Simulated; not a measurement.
# Ba2BiLiO6, BLYP: a self-consistent calculation at fixed positions

Program: an electronic-structure code (development build), plane waves with its own PAW datasets. The cell is a known structure type with other elements put in, at an estimated volume. It was generated, and needn't be a real material.

## Input

Lengths are in Å, energies in eV and positions fractional. Keys for the starting density, mixing and convergence are left out.

```yaml
crystal:
  lattice:
    - [2.919224, 1.685413, 4.749192]
    - [-2.919224, 1.685413, 4.749192]
    - [0.0, -3.370827, 4.749192]
  atoms:
    - { symbol: Ba, position: [0.2511, 0.2511, 0.2511] }
    - { symbol: Ba, position: [0.7489, 0.7489, 0.7489] }
    - { symbol: Bi, position: [0.0, 0.0, 0.0] }
    - { symbol: Li, position: [0.5, 0.5, 0.5] }
    - { symbol: O, position: [0.76354, 0.69998, 0.26791] }
    - { symbol: O, position: [0.26791, 0.76354, 0.69998] }
    - { symbol: O, position: [0.69998, 0.26791, 0.76354] }
    - { symbol: O, position: [0.23646, 0.30002, 0.73209] }
    - { symbol: O, position: [0.73209, 0.23646, 0.30002] }
    - { symbol: O, position: [0.30002, 0.73209, 0.23646] }
kpoints:
  mp_grid: { grid: [4, 4, 4], shift: [0.5, 0.5, 0.5] }
magnetization:
  spin_polarized: false
scf:
  occupations: { method: gaussian, width: 0.0123 }
  lower_state_search: "off"
hamiltonian:
  pseudopotentials: { kind: paw }
  xc: blyp
basis:
  ecutwfc: 420
```

## Result

- Free energy: -27983.3965 eV per cell, -2798.3396 eV per atom (its zero depends on the PAW datasets)
- Energy extrapolated to zero smearing: -27983.3960 eV per cell
- Valence electrons: 74
- k-points at the start of the run: 12
- Spin: not polarised

Electrons near each atom are the smooth valence density's integral over a sphere (radii in Å: Ba 1.40, Bi 1.40, Li 1.40, O 0.95). The spheres may overlap, only waves up to 11 Å⁻¹ are summed, and the values aren't ionic charges.

| Atom | Electrons |
|---|---|
| Ba 1 | 7.40 |
| Ba 2 | 7.40 |
| Bi 3 | 12.90 |
| Li 4 | 4.48 |
| O 5 | 5.54 |
| O 6 | 5.54 |
| O 7 | 5.54 |
| O 8 | 5.54 |
| O 9 | 5.54 |
| O 10 | 5.54 |

Long-wave Fourier components of the smooth valence density, as its integral over the cell times exp(-iG·r), in electrons:

| h k l | d, Å | Re | Im |
|---|---|---|---|
| 0 0 1 | 4.765 | 4.92 | 0.00 |
| 0 1 0 | 4.765 | 4.92 | 0.00 |
| 1 0 0 | 4.765 | 4.92 | 0.00 |
| 1 1 1 | 4.749 | 5.11 | 0.00 |
| 1 0 1 | 4.123 | 11.8 | 0.00 |
| 0 1 1 | 4.123 | 11.8 | 0.00 |
| 1 1 0 | 4.123 | 11.8 | 0.00 |
| 0 1 -1 | 2.919 | 7.24 | 0.00 |
| 1 -1 0 | 2.919 | 7.24 | 0.00 |
| 1 0 -1 | 2.919 | 7.24 | 0.00 |
| 2 1 1 | 2.912 | 7.91 | 0.00 |
| 1 1 2 | 2.912 | 7.91 | 0.00 |
| 1 2 1 | 2.912 | 7.91 | 0.00 |
| 1 -1 1 | 2.489 | 5.57 | 0.00 |

This state isn't known to be the ground state.
